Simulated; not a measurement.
# W2Cr2O6, a composed functional: a self-consistent calculation at fixed positions

Program: an electronic-structure code (development build), plane waves with its own PAW datasets. The cell is a known structure type with other elements put in, at an estimated volume. It was generated, and needn't be a real material.

## Input

Lengths are in Å, energies in eV and positions fractional. Keys for the starting density, mixing and convergence are left out.

```yaml
crystal:
  lattice:
    - [5.16267556, 0.0, 0.0]
    - [-2.58133828, 4.47100963, 0.0]
    - [-2.58133828, 1.49033352, 4.27312867]
  atoms:
    - { symbol: W, position: [0.0, 0.0, 0.0] }
    - { symbol: W, position: [0.5, 0.5, 0.5] }
    - { symbol: Cr, position: [0.2205, 0.7795, 0.6615] }
    - { symbol: Cr, position: [0.7205, 0.2795, 0.1615] }
    - { symbol: O, position: [0.3974, 0.067, 0.8548] }
    - { symbol: O, position: [0.933, 0.4756, 0.8548] }
    - { symbol: O, position: [0.5244, 0.6026, 0.8548] }
    - { symbol: O, position: [0.433, 0.1026, 0.3548] }
    - { symbol: O, position: [0.0244, 0.567, 0.3548] }
    - { symbol: O, position: [0.8974, 0.9756, 0.3548] }
kpoints:
  mp_grid: { grid: [4, 4, 4], shift: [0.0, 0.0, 0.0] }
magnetization:
  spin_polarized: false
scf:
  occupations: { method: fermi_dirac }
  lower_state_search: "off"
hamiltonian:
  pseudopotentials: { kind: paw }
  xc: { exchange: { pbe: 0.9, rpbe: 0.1 }, correlation: pbe }
basis:
  ecutwfc: 420
```

## Result

- Free energy: -30927.3069 eV per cell, -3092.7307 eV per atom (its zero depends on the PAW datasets)
- Energy extrapolated to zero smearing: -30927.0866 eV per cell
- Valence electrons: 92
- k-points at the start of the run: 13
- Spin: not polarised

Electrons near each atom are the smooth valence density's integral over a sphere (radii in Å: W 1.40, Cr 1.40, O 0.95). The spheres may overlap, only waves up to 11 Å⁻¹ are summed, and the values aren't ionic charges.

| Atom | Electrons |
|---|---|
| W 1 | 12.38 |
| W 2 | 12.38 |
| Cr 3 | 15.39 |
| Cr 4 | 15.39 |
| O 5 | 5.81 |
| O 6 | 5.81 |
| O 7 | 5.81 |
| O 8 | 5.81 |
| O 9 | 5.81 |
| O 10 | 5.81 |

Long-wave Fourier components of the smooth valence density, as its integral over the cell times exp(-iG·r), in electrons:

| h k l | d, Å | Re | Im |
|---|---|---|---|
| 0 1 1 | 3.667 | -7.51 | -14.2 |
| 1 -1 0 | 3.667 | -7.51 | -14.2 |
| 1 0 -1 | 3.667 | -7.51 | 14.2 |
| 0 1 -1 | 2.605 | 20.7 | -5.51 |
| 1 0 1 | 2.605 | 20.7 | 5.51 |
| 1 -1 -2 | 2.605 | 20.7 | -5.51 |
| 1 1 0 | 2.581 | 20.1 | 0.00 |
| 1 -2 -1 | 2.581 | 20.1 | 0.00 |
| 2 -1 -1 | 2.581 | 20.1 | 0.00 |
| 1 1 1 | 2.209 | 7.95 | -6.17 |
| 1 -2 0 | 2.209 | 7.95 | -6.17 |
| 1 -2 -2 | 2.209 | -7.95 | -6.17 |
| 1 1 -1 | 2.209 | -7.95 | -6.17 |
| 2 -1 0 | 2.209 | -7.95 | 6.17 |

This state isn't known to be the ground state.
